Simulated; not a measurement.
# Tl2, a composed functional: a self-consistent calculation at fixed positions

Program: an electronic-structure code (development build), plane waves with its own PAW datasets. The cell matches entry 9008519 of the Crystallography Open Database, at 1.006 times its volume per atom.

## Input

Lengths are in Å, energies in eV and positions fractional. Keys for the starting density, mixing and convergence are left out.

```yaml
crystal:
  lattice:
    - [3.46273467, 0.0, 0.0]
    - [-1.73136733, 2.99881238, 0.0]
    - [0.0, 0.0, 5.5357665]
  atoms:
    - { symbol: Tl, position: [0.33333, 0.66667, 0.25] }
    - { symbol: Tl, position: [0.66666, 0.33333, 0.75] }
kpoints:
  mp_grid: { grid: [6, 6, 3], shift: [0.0, 0.0, 0.5] }
magnetization:
  spin_polarized: false
scf:
  occupations: { method: fermi_dirac }
  lower_state_search: "off"
hamiltonian:
  pseudopotentials: { kind: paw }
  xc: { exchange: r2scan, correlation: pbesol }
basis:
  ecutwfc: 500
```

## Result

- Free energy: -22946.0218 eV per cell, -11473.0109 eV per atom (its zero depends on the PAW datasets)
- Energy extrapolated to zero smearing: -22946.0115 eV per cell
- Valence electrons: 26
- k-points at the start of the run: 14
- Spin: not polarised

Electrons near each atom are the smooth valence density's integral over a sphere (radii in Å: Tl 1.40). The spheres may overlap, only waves up to 11 Å⁻¹ are summed, and the values aren't ionic charges.

| Atom | Electrons |
|---|---|
| Tl 1 | 11.25 |
| Tl 2 | 11.25 |

Long-wave Fourier components of the smooth valence density, as its integral over the cell times exp(-iG·r), in electrons:

| h k l | d, Å | Re | Im |
|---|---|---|---|
| 1 0 0 | 2.999 | -6.93 | 0.00 |
| 1 -1 0 | 2.999 | -6.93 | 0.00 |
| 0 1 0 | 2.999 | -6.93 | 0.00 |
| 0 0 2 | 2.768 | -12.6 | 0.00 |
| 1 0 1 | 2.637 | -10.3 | 0.00 |
| 1 0 -1 | 2.637 | 10.3 | 0.00 |
| 1 -1 1 | 2.637 | 10.3 | 0.00 |
| 1 -1 -1 | 2.637 | -10.3 | 0.00 |
| 0 1 1 | 2.637 | 10.3 | 0.00 |
| 0 1 -1 | 2.637 | -10.3 | 0.00 |
| 0 1 2 | 2.034 | 3.96 | 0.00 |
| 0 1 -2 | 2.034 | 3.96 | 0.00 |
| 1 0 2 | 2.034 | 3.96 | 0.00 |
| 1 0 -2 | 2.034 | 3.96 | 0.00 |

This state isn't known to be the ground state.
